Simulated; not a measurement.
# Pb2As8, r2SCAN: a self-consistent calculation at fixed positions

Program: an electronic-structure code (development build), plane waves with its own PAW datasets. The cell is a known structure type with other elements put in, then strained and with its atoms displaced. It was generated, and needn't be a real material.

## Input

Lengths are in Å, energies in eV and positions fractional. Keys for the starting density, mixing and convergence are left out.

```yaml
crystal:
  lattice:
    - [-0.053876, 5.801966, -0.06784]
    - [5.948285, -2.953552, 0.019965]
    - [-0.207348, 3.016738, -10.174984]
  atoms:
    - { symbol: Pb, position: [0.915673, 0.737827, 0.76844] }
    - { symbol: Pb, position: [0.014249, 0.219742, 0.250826] }
    - { symbol: As, position: [0.973423, 0.445098, 0.794809] }
    - { symbol: As, position: [0.391857, 0.094134, 0.697473] }
    - { symbol: As, position: [0.006834, 0.534563, 0.195868] }
    - { symbol: As, position: [0.661332, 0.932448, 0.299038] }
    - { symbol: As, position: [0.766561, 0.665024, 0.577517] }
    - { symbol: As, position: [0.684981, 0.890448, 0.909337] }
    - { symbol: As, position: [0.171091, 0.384765, 0.450132] }
    - { symbol: As, position: [0.297831, 0.113636, 0.08361] }
kpoints:
  mp_grid: { grid: [4, 3, 2], shift: [0.0, 0.5, 0.5] }
magnetization:
  spin_polarized: false
scf:
  occupations: { method: fermi_dirac }
  lower_state_search: "off"
hamiltonian:
  pseudopotentials: { kind: paw }
  xc: r2scan
basis:
  ecutwfc: 500
```

## Result

- Free energy: -62735.0211 eV per cell, -6273.5021 eV per atom (its zero depends on the PAW datasets)
- Energy extrapolated to zero smearing: -62734.8330 eV per cell
- Valence electrons: 148
- k-points at the start of the run: 12
- Spin: not polarised

Electrons near each atom are the smooth valence density's integral over a sphere (radii in Å: Pb 1.40, As 1.40). The spheres may overlap, only waves up to 11 Å⁻¹ are summed, and the values aren't ionic charges.

| Atom | Electrons |
|---|---|
| Pb 1 | 12.91 |
| Pb 2 | 13.05 |
| As 3 | 14.03 |
| As 4 | 13.56 |
| As 5 | 13.89 |
| As 6 | 14.30 |
| As 7 | 13.80 |
| As 8 | 14.10 |
| As 9 | 13.70 |
| As 10 | 13.87 |

Long-wave Fourier components of the smooth valence density, as its integral over the cell times exp(-iG·r), in electrons:

| h k l | d, Å | Re | Im |
|---|---|---|---|
| 0 0 1 | 10.139 | -0.61 | 2.90 |
| 0 1 0 | 5.920 | 2.53 | -0.98 |
| 0 1 -1 | 5.146 | 36.2 | 3.02 |
| 1 -1 1 | 5.113 | 24.6 | -3.26 |
| 0 1 1 | 5.079 | -2.26 | -3.72 |
| 0 0 2 | 5.070 | -33.3 | -1.58 |
| 1 -1 0 | 5.045 | -1.11 | 6.60 |
| 1 0 1 | 5.029 | -13.2 | -7.28 |
| 1 0 0 | 4.995 | 27.1 | 9.83 |
| 1 -1 2 | 4.200 | -19.3 | -1.04 |
| 1 0 2 | 4.136 | -39.6 | -6.52 |
| 1 -1 -1 | 4.090 | -40.0 | -8.06 |
| 1 0 -1 | 4.080 | 11.2 | 5.00 |
| 0 1 -2 | 3.880 | 4.14 | -0.35 |

This state isn't known to be the ground state.
